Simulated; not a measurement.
# Pb4Te4Pd6, PBE: a self-consistent calculation at fixed positions

Program: an electronic-structure code (development build), plane waves with its own PAW datasets. The cell is disordered. It was generated, and needn't be a real material.

## Input

Lengths are in Å, energies in eV and positions fractional. Keys for the starting density, mixing and convergence are left out.

```yaml
crystal:
  lattice:
    - [5.152065, 1.905296, -5.396747]
    - [0.28708, 6.578792, -0.084918]
    - [7.719328, -0.629891, 2.833226]
  atoms:
    - { symbol: Pb, position: [0.509453, 0.25616, 0.665577] }
    - { symbol: Pb, position: [0.76118, 0.406641, 0.83111] }
    - { symbol: Pb, position: [0.34092, 0.958911, 0.221495] }
    - { symbol: Pb, position: [0.910626, 0.959017, 0.389472] }
    - { symbol: Te, position: [0.788649, 0.65333, 0.135043] }
    - { symbol: Te, position: [0.297947, 0.710074, 0.870762] }
    - { symbol: Te, position: [0.077305, 0.636905, 0.654786] }
    - { symbol: Te, position: [0.182835, 0.127701, 0.613211] }
    - { symbol: Pd, position: [0.936478, 0.409024, 0.432899] }
    - { symbol: Pd, position: [0.94321, 0.101467, 0.035879] }
    - { symbol: Pd, position: [0.651015, 0.891188, 0.848986] }
    - { symbol: Pd, position: [0.21128, 0.34629, 0.053546] }
    - { symbol: Pd, position: [0.568043, 0.784074, 0.528505] }
    - { symbol: Pd, position: [0.451353, 0.492706, 0.330153] }
kpoints:
  mp_grid: { grid: [3, 3, 3], shift: [0.0, 0.0, 0.5] }
magnetization:
  spin_polarized: false
scf:
  occupations: { method: fermi_dirac }
  lower_state_search: "off"
hamiltonian:
  pseudopotentials: { kind: paw }
  xc: pbe
basis:
  ecutwfc: 420
```

## Result

- Free energy: -117380.4037 eV per cell, -8384.3145 eV per atom (its zero depends on the PAW datasets)
- Energy extrapolated to zero smearing: -117380.2668 eV per cell
- Valence electrons: 228
- k-points at the start of the run: 14
- Spin: not polarised

Electrons near each atom are the smooth valence density's integral over a sphere (radii in Å: Pb 1.40, Te 1.40, Pd 1.40). The spheres may overlap, only waves up to 11 Å⁻¹ are summed, and the values aren't ionic charges.

| Atom | Electrons |
|---|---|
| Pb 1 | 12.00 |
| Pb 2 | 11.99 |
| Pb 3 | 11.94 |
| Pb 4 | 11.94 |
| Te 5 | 13.95 |
| Te 6 | 13.99 |
| Te 7 | 13.98 |
| Te 8 | 14.04 |
| Pd 9 | 17.04 |
| Pd 10 | 16.99 |
| Pd 11 | 17.04 |
| Pd 12 | 17.01 |
| Pd 13 | 17.07 |
| Pd 14 | 16.97 |

Long-wave Fourier components of the smooth valence density, as its integral over the cell times exp(-iG·r), in electrons:

| h k l | d, Å | Re | Im |
|---|---|---|---|
| 0 0 1 | 7.571 | -5.08 | 8.21 |
| 1 0 0 | 6.781 | 4.25 | 1.15 |
| 1 0 1 | 6.480 | 6.20 | -8.70 |
| 0 1 0 | 6.228 | -8.20 | 6.57 |
| 1 1 0 | 5.569 | -14.5 | -20.7 |
| 0 1 -1 | 5.245 | 11.9 | -9.80 |
| 1 1 1 | 4.927 | -8.30 | 0.65 |
| 0 1 1 | 4.468 | 2.25 | 2.08 |
| 1 0 -1 | 4.281 | 7.66 | 7.36 |
| 1 -1 1 | 4.152 | 6.94 | -15.1 |
| 1 1 -1 | 4.146 | 15.1 | 9.48 |
| 1 0 2 | 4.056 | 3.99 | -10.3 |
| 1 -1 0 | 3.990 | 14.4 | 24.5 |
| 0 0 2 | 3.786 | 12.5 | -0.37 |

This state isn't known to be the ground state.
